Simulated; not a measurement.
# IrHf, a composed functional: a self-consistent calculation at fixed positions

Program: an electronic-structure code (development build), plane waves with its own PAW datasets. The cell is a known structure type with other elements put in, at an estimated volume. It was generated, and needn't be a real material.

## Input

Lengths are in Å, energies in eV and positions fractional. Keys for the starting density, mixing and convergence are left out.

```yaml
crystal:
  lattice:
    - [3.25410697, 0.0, 0.0]
    - [0.0, 3.25410697, 0.0]
    - [0.0, 0.0, 3.25410697]
  atoms:
    - { symbol: Ir, position: [0.5, 0.5, 0.5], spin: 1.0 }
    - { symbol: Hf, position: [0.0, 0.0, 0.0] }
kpoints:
  mp_grid: { grid: [3, 3, 3], shift: [0, 0, 0] }
magnetization:
  spin_polarized: true
scf:
  occupations: { method: methfessel_paxton, width: 0.0134 }
  lower_state_search: full
hamiltonian:
  pseudopotentials: { kind: paw }
  xc:
    exchange: hjs_pbesol
    correlation: pbesol
    exx: { coeff: 0.327, omega: 0.288 }
basis:
  ecutwfc: 420
```

## Result

The hybrid ran on the mesh above. Its free energy and density were then corrected to a 6×6×6 mesh, by adding the change that a PBEsol run showed between the two meshes.

- Free energy: -27489.0736 eV per cell, -13744.5368 eV per atom (its zero depends on the PAW datasets)
- Valence electrons: 43
- Spin: collinear
- Total spin moment of the cell: about 0.3 μB

Electrons near each atom are the smooth valence density's integral over a sphere (radii in Å: Ir 1.40, Hf 1.40). The spheres may overlap, only waves up to 11 Å⁻¹ are summed, and the values aren't ionic charges. The spin moments are the program's own, from other spheres that don't overlap.

| Atom | Electrons | Spin moment, μB |
|---|---|---|
| Ir 1 | 16.18 | 0.22 |
| Hf 2 | 24.05 | 0.18 |

Long-wave Fourier components of the smooth valence density, as its integral over the cell times exp(-iG·r), in electrons:

| h k l | d, Å | Re | Im |
|---|---|---|---|
| 0 0 1 | 3.254 | 7.45 | 0.00 |
| 0 1 0 | 3.254 | 7.45 | 0.00 |
| 1 0 0 | 3.254 | 7.47 | 0.00 |
| 0 1 1 | 2.301 | 21.2 | 0.00 |
| 0 1 -1 | 2.301 | 21.2 | 0.00 |
| 1 0 1 | 2.301 | 21.2 | 0.00 |
| 1 0 -1 | 2.301 | 21.2 | 0.00 |
| 1 1 0 | 2.301 | 21.2 | 0.00 |
| 1 -1 0 | 2.301 | 21.2 | 0.00 |
| 1 1 1 | 1.879 | 6.32 | 0.00 |
| 1 1 -1 | 1.879 | 6.32 | 0.00 |
| 1 -1 1 | 1.879 | 6.31 | 0.00 |
| 1 -1 -1 | 1.879 | 6.32 | 0.00 |
| 0 0 2 | 1.627 | 12.6 | 0.00 |

This state isn't known to be the ground state.
